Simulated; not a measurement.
# Ru4O8, PBE: a self-consistent calculation at fixed positions

Program: an electronic-structure code (development build), plane waves with its own PAW datasets. The cell is a slab in vacuum. It was generated, and needn't be a real material.

## Input

Lengths are in Å, energies in eV and positions fractional. Keys for the starting density, mixing and convergence are left out.

```yaml
crystal:
  lattice:
    - [7.005532, 0.0, 0.0]
    - [3.512006, -6.054365, 0.0]
    - [0.0, 0.0, 18.66996211]
  atoms:
    - { symbol: Ru, position: [0.171607, 0.166906, 0.50312801] }
    - { symbol: Ru, position: [0.159182, 0.667394, 0.50045012] }
    - { symbol: Ru, position: [0.662953, 0.682189, 0.49881925] }
    - { symbol: Ru, position: [0.658343, 0.163509, 0.49995042] }
    - { symbol: O, position: [0.403206, 0.396569, 0.44716182] }
    - { symbol: O, position: [0.82618, 0.337785, 0.50911199] }
    - { symbol: O, position: [0.200199, 0.905788, 0.44585321] }
    - { symbol: O, position: [0.90047, 0.692522, 0.44791723] }
    - { symbol: O, position: [0.933421, 0.9296, 0.55342465] }
    - { symbol: O, position: [0.501222, 0.005525, 0.49078103] }
    - { symbol: O, position: [0.138031, 0.429134, 0.5531187] }
    - { symbol: O, position: [0.431719, 0.640694, 0.5541468] }
kpoints:
  mp_grid: { grid: [3, 3, 1], shift: [0.5, 0.5, 0.0] }
magnetization:
  spin_polarized: false
scf:
  occupations: { method: fermi_dirac }
hamiltonian:
  pseudopotentials: { kind: paw }
  xc: pbe
basis:
  ecutwfc: 420
```

## Result

- Free energy: -28037.0984 eV per cell, -2336.4249 eV per atom (its zero depends on the PAW datasets)
- Energy extrapolated to zero smearing: -28036.7547 eV per cell
- Valence electrons: 112
- k-points at the start of the run: 5
- Spin: not polarised

Electrons near each atom are the smooth valence density's integral over a sphere (radii in Å: Ru 1.40, O 0.95). The spheres may overlap, only waves up to 11 Å⁻¹ are summed, and the values aren't ionic charges.

| Atom | Electrons |
|---|---|
| Ru 1 | 15.00 |
| Ru 2 | 15.28 |
| Ru 3 | 15.06 |
| Ru 4 | 15.10 |
| O 5 | 5.51 |
| O 6 | 5.57 |
| O 7 | 5.47 |
| O 8 | 5.55 |
| O 9 | 5.51 |
| O 10 | 5.71 |
| O 11 | 5.54 |
| O 12 | 5.47 |

Long-wave Fourier components of the smooth valence density, as its integral over the cell times exp(-iG·r), in electrons:

| h k l | d, Å | Re | Im |
|---|---|---|---|
| 0 0 1 | 18.670 | -109 | 0.28 |
| 0 0 2 | 9.335 | 98.6 | -0.52 |
| 0 0 3 | 6.223 | -84.1 | 0.69 |
| 1 1 0 | 6.068 | -0.20 | 5.98 |
| 1 0 0 | 6.060 | 1.62 | -5.02 |
| 0 1 0 | 6.054 | -1.26 | 5.12 |
| 1 1 1 | 5.771 | 1.15 | -4.32 |
| 1 1 -1 | 5.771 | -0.14 | -6.55 |
| 1 0 1 | 5.764 | -1.61 | 5.73 |
| 1 0 -1 | 5.764 | -1.03 | 3.10 |
| 0 1 1 | 5.759 | 1.69 | -5.54 |
| 0 1 -1 | 5.759 | 0.26 | -3.55 |
| 1 1 2 | 5.088 | -2.58 | 1.84 |
| 1 1 -2 | 5.088 | -0.12 | 6.02 |

This state isn't known to be the ground state.
